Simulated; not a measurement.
# SnZn4As3, a composed functional: a self-consistent calculation at fixed positions

Program: an electronic-structure code (development build), plane waves with its own PAW datasets. The cell is a known structure type with other elements put in, at an estimated volume. It was generated, and needn't be a real material.

## Input

Lengths are in Å, energies in eV and positions fractional. Keys for the starting density, mixing and convergence are left out.

```yaml
crystal:
  lattice:
    - [2.101909, 3.640608, 0.0]
    - [-2.101909, 3.640608, 0.0]
    - [0.0, -2.427072, 11.043751]
  atoms:
    - { symbol: Sn, position: [0.5, 0.5, 0.5] }
    - { symbol: Zn, position: [0.09206, 0.09206, 0.27618] }
    - { symbol: Zn, position: [0.90794, 0.90794, 0.72382] }
    - { symbol: Zn, position: [0.3006, 0.3006, 0.9018] }
    - { symbol: Zn, position: [0.6994, 0.6994, 0.0982] }
    - { symbol: As, position: [0.22599, 0.22599, 0.67797] }
    - { symbol: As, position: [0.77401, 0.77401, 0.32203] }
    - { symbol: As, position: [0.0, 0.0, 0.0] }
kpoints:
  mp_grid: { grid: [5, 5, 2], shift: [0.0, 0.0, 0.0] }
magnetization:
  spin_polarized: false
scf:
  occupations: { method: fermi_dirac }
  lower_state_search: "off"
hamiltonian:
  pseudopotentials: { kind: paw }
  xc: { exchange: r2scan, correlation: pbe }
basis:
  ecutwfc: 500
```

## Result

- Free energy: -33930.9249 eV per cell, -4241.3656 eV per atom (its zero depends on the PAW datasets)
- Energy extrapolated to zero smearing: -33930.8888 eV per cell
- Valence electrons: 107
- k-points at the start of the run: 18
- Spin: not polarised

Electrons near each atom are the smooth valence density's integral over a sphere (radii in Å: Sn 1.40, Zn 1.40, As 1.40). The spheres may overlap, only waves up to 11 Å⁻¹ are summed, and the values aren't ionic charges.

| Atom | Electrons |
|---|---|
| Sn 1 | 11.97 |
| Zn 2 | 11.26 |
| Zn 3 | 11.26 |
| Zn 4 | 11.18 |
| Zn 5 | 11.18 |
| As 6 | 14.26 |
| As 7 | 14.26 |
| As 8 | 14.16 |

Long-wave Fourier components of the smooth valence density, as its integral over the cell times exp(-iG·r), in electrons:

| h k l | d, Å | Re | Im |
|---|---|---|---|
| 0 0 1 | 11.044 | 3.66 | 0.00 |
| 0 0 2 | 5.522 | -4.60 | 0.00 |
| 0 0 3 | 3.681 | 27.8 | 0.00 |
| 0 1 0 | 3.619 | 15.0 | 0.00 |
| 1 0 0 | 3.619 | 15.0 | 0.00 |
| 1 1 -1 | 3.619 | 15.0 | 0.00 |
| 0 1 -1 | 3.556 | -8.32 | 0.00 |
| 1 0 -1 | 3.556 | -8.32 | 0.00 |
| 1 1 0 | 3.556 | -8.32 | 0.00 |
| 0 1 1 | 3.333 | 30.6 | 0.00 |
| 1 0 1 | 3.333 | 30.6 | 0.00 |
| 1 1 -2 | 3.333 | 30.6 | 0.00 |
| 0 1 -2 | 3.191 | -17.9 | 0.00 |
| 1 0 -2 | 3.191 | -17.9 | 0.00 |

This state isn't known to be the ground state.
